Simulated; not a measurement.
# Se2Ti, r2SCAN0: a self-consistent calculation at fixed positions

Program: an electronic-structure code (development build), plane waves with its own PAW datasets. The cell matches entry 1537860 of the Crystallography Open Database, at 1.036 times its volume per atom.

## Input

Lengths are in Å, energies in eV and positions fractional. Keys for the starting density, mixing and convergence are left out.

```yaml
crystal:
  lattice:
    - [3.58974299, 0.0, 0.0]
    - [-1.79487149, 3.10881051, 0.0]
    - [0.0, 0.0, 6.06856777]
  atoms:
    - { symbol: Se, position: [0.3333, 0.6667, 0.25] }
    - { symbol: Se, position: [0.6667, 0.3333, 0.75] }
    - { symbol: Ti, position: [0.0, 0.0, 0.0], spin: 1.0 }
kpoints:
  mp_grid: { grid: [4, 4, 2], shift: [0, 0, 0] }
magnetization:
  spin_polarized: true
scf:
  occupations: { method: fermi_dirac }
hamiltonian:
  pseudopotentials: { kind: paw }
  xc: r2scan0
basis:
  ecutwfc: 500
```

## Result

The hybrid ran on the mesh above. Its free energy and density were then corrected to a 6×6×3 mesh, by adding the change that an r2SCAN run showed between the two meshes.

- Free energy: -13461.7096 eV per cell, -4487.2365 eV per atom (its zero depends on the PAW datasets)
- Valence electrons: 44
- k-points at the start of the run: 14
- Spin: collinear, with every site's spin moment under 0.01 μB

Electrons near each atom are the smooth valence density's integral over a sphere (radii in Å: Se 1.40, Ti 1.40). The spheres may overlap, only waves up to 11 Å⁻¹ are summed, and the values aren't ionic charges.

| Atom | Electrons |
|---|---|
| Se 1 | 15.14 |
| Se 2 | 15.14 |
| Ti 3 | 10.81 |

Long-wave Fourier components of the smooth valence density, as its integral over the cell times exp(-iG·r), in electrons:

| h k l | d, Å | Re | Im |
|---|---|---|---|
| 0 0 1 | 6.069 | 10.2 | 0.00 |
| 1 0 0 | 3.109 | -3.85 | 0.00 |
| 0 1 0 | 3.109 | -3.85 | 0.00 |
| 1 -1 0 | 3.109 | -3.86 | 0.00 |
| 0 0 2 | 3.034 | -14.8 | 0.00 |
| 1 0 1 | 2.767 | -11.3 | 0.00 |
| 1 0 -1 | 2.767 | 24.5 | 0.00 |
| 0 1 1 | 2.767 | 24.5 | 0.00 |
| 0 1 -1 | 2.767 | -11.3 | 0.00 |
| 1 -1 1 | 2.767 | 24.5 | 0.00 |
| 1 -1 -1 | 2.767 | -11.3 | 0.00 |
| 1 0 2 | 2.171 | 13.5 | 0.00 |
| 1 0 -2 | 2.171 | 13.8 | 0.00 |
| 0 1 2 | 2.171 | 13.8 | 0.00 |

This state isn't known to be the ground state.
